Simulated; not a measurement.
# Te4Pd2Cl2, a composed functional: a self-consistent calculation at fixed positions

Program: an electronic-structure code (development build), plane waves with its own PAW datasets. The cell is a known structure type with other elements put in, then strained and with its atoms displaced. It was generated, and needn't be a real material.

## Input

Lengths are in Å, energies in eV and positions fractional. Keys for the starting density, mixing and convergence are left out.

```yaml
crystal:
  lattice:
    - [4.000845, -0.016148, 0.013574]
    - [2.024257, -5.853693, 0.049753]
    - [-0.029623, 0.063528, -8.720065]
  atoms:
    - { symbol: Te, position: [0.614862, 0.771915, 0.955399] }
    - { symbol: Te, position: [0.372575, 0.210357, 0.442407] }
    - { symbol: Te, position: [0.414667, 0.222945, 0.050492] }
    - { symbol: Te, position: [0.616917, 0.773634, 0.542531] }
    - { symbol: Pd, position: [0.088239, 0.824461, 0.751775] }
    - { symbol: Pd, position: [0.916657, 0.201198, 0.251074] }
    - { symbol: Cl, position: [0.853235, 0.301545, 0.750202] }
    - { symbol: Cl, position: [0.157804, 0.667861, 0.255182] }
kpoints:
  mp_grid: { grid: [3, 2, 1], shift: [0, 0, 0] }
magnetization:
  spin_polarized: false
scf:
  occupations: { method: gaussian, width: 0.199 }
hamiltonian:
  pseudopotentials: { kind: paw }
  xc:
    exchange: pbe
    correlation: pbe
    exx: { coeff: 0.315, omega: 0.195 }
basis:
  ecutwfc: 420
```

## Result

The hybrid ran on the mesh above. Its free energy and density were then corrected to a 5×3×2 mesh, by adding the change that a PBE run showed between the two meshes.

- Free energy: -44056.4732 eV per cell, -5507.0592 eV per atom (its zero depends on the PAW datasets)
- Valence electrons: 114
- k-points at the start of the run: 4
- Spin: not polarised

Electrons near each atom are the smooth valence density's integral over a sphere (radii in Å: Te 1.40, Pd 1.40, Cl 1.28). The spheres may overlap, only waves up to 11 Å⁻¹ are summed, and the values aren't ionic charges.

| Atom | Electrons |
|---|---|
| Te 1 | 13.97 |
| Te 2 | 14.06 |
| Te 3 | 14.00 |
| Te 4 | 13.98 |
| Pd 5 | 17.27 |
| Pd 6 | 17.41 |
| Cl 7 | 6.15 |
| Cl 8 | 6.16 |

Long-wave Fourier components of the smooth valence density, as its integral over the cell times exp(-iG·r), in electrons:

| h k l | d, Å | Re | Im |
|---|---|---|---|
| 0 0 1 | 8.719 | 0.04 | -1.84 |
| 0 1 0 | 5.845 | 16.6 | -1.11 |
| 0 1 -1 | 4.888 | 32.0 | -2.70 |
| 0 1 1 | 4.823 | -33.6 | 2.06 |
| 0 0 2 | 4.360 | -0.24 | 1.96 |
| 1 1 0 | 3.795 | -7.36 | -2.11 |
| 1 0 0 | 3.776 | -5.06 | 0.56 |
| 0 1 -2 | 3.519 | -0.39 | 2.25 |
| 1 1 -1 | 3.494 | 2.55 | -0.40 |
| 0 1 2 | 3.470 | -0.33 | 3.58 |
| 1 0 -1 | 3.467 | -0.17 | 0.64 |
| 1 1 1 | 3.465 | 1.78 | 5.44 |
| 1 0 1 | 3.463 | -3.38 | 2.96 |
| 0 2 0 | 2.922 | -54.7 | -0.50 |

This state isn't known to be the ground state.
